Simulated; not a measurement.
# Ge8Pd2, r2SCAN: a self-consistent calculation at fixed positions

Program: an electronic-structure code (development build), plane waves with its own PAW datasets. The cell is a known structure type with other elements put in, then strained and with its atoms displaced. It was generated, and needn't be a real material.

## Input

Lengths are in Å, energies in eV and positions fractional. Keys for the starting density, mixing and convergence are left out.

```yaml
crystal:
  lattice:
    - [-5.736882, -0.023549, -0.053919]
    - [-0.023743, -5.741466, -0.002458]
    - [0.060173, 2.872917, 5.061218]
  atoms:
    - { symbol: Ge, position: [0.844917, 0.86976, 0.305059] }
    - { symbol: Ge, position: [0.138192, 0.513967, 0.289694] }
    - { symbol: Ge, position: [0.636023, 0.312272, 0.216249] }
    - { symbol: Ge, position: [0.271105, 0.948418, 0.227504] }
    - { symbol: Pd, position: [0.961192, 0.016825, 0.949212] }
    - { symbol: Pd, position: [0.511452, 0.524936, 0.060176] }
    - { symbol: Ge, position: [0.658593, 0.735237, 0.773505] }
    - { symbol: Ge, position: [0.409031, 0.07915, 0.721108] }
    - { symbol: Ge, position: [0.766723, 0.181449, 0.762953] }
    - { symbol: Ge, position: [0.193349, 0.578182, 0.783685] }
kpoints:
  mp_grid: { grid: [3, 4, 4], shift: [0.5, 0.5, 0.0] }
magnetization:
  spin_polarized: false
scf:
  occupations: { method: fermi_dirac }
  lower_state_search: "off"
hamiltonian:
  pseudopotentials: { kind: paw }
  xc: r2scan
basis:
  ecutwfc: 500
```

## Result

- Free energy: -48386.7428 eV per cell, -4838.6743 eV per atom (its zero depends on the PAW datasets)
- Energy extrapolated to zero smearing: -48386.6819 eV per cell
- Valence electrons: 148
- k-points at the start of the run: 24
- Spin: not polarised

Electrons near each atom are the smooth valence density's integral over a sphere (radii in Å: Ge 1.40, Pd 1.40). The spheres may overlap, only waves up to 11 Å⁻¹ are summed, and the values aren't ionic charges.

| Atom | Electrons |
|---|---|
| Ge 1 | 13.06 |
| Ge 2 | 12.88 |
| Ge 3 | 13.86 |
| Ge 4 | 13.13 |
| Pd 5 | 18.08 |
| Pd 6 | 18.30 |
| Ge 7 | 13.20 |
| Ge 8 | 13.38 |
| Ge 9 | 14.16 |
| Ge 10 | 13.00 |

Long-wave Fourier components of the smooth valence density, as its integral over the cell times exp(-iG·r), in electrons:

| h k l | d, Å | Re | Im |
|---|---|---|---|
| 1 0 0 | 5.736 | -6.75 | 7.23 |
| 0 0 1 | 5.059 | 28.9 | 0.04 |
| 0 1 -1 | 4.995 | -5.39 | -12.6 |
| 0 1 0 | 4.992 | 7.04 | 4.18 |
| 1 0 -1 | 3.830 | 3.08 | 9.38 |
| 1 1 -1 | 3.798 | 28.6 | 5.93 |
| 1 -1 0 | 3.770 | 6.51 | 3.87 |
| 1 1 0 | 3.761 | 22.6 | 17.7 |
| 1 0 1 | 3.759 | -10.8 | -0.57 |
| 1 -1 1 | 3.736 | 1.72 | -2.99 |
| 0 1 -2 | 2.909 | 6.00 | -8.10 |
| 0 1 1 | 2.907 | 0.00 | 7.56 |
| 0 2 -1 | 2.871 | -26.9 | 7.84 |
| 2 0 0 | 2.868 | -10.6 | -7.91 |

This state isn't known to be the ground state.
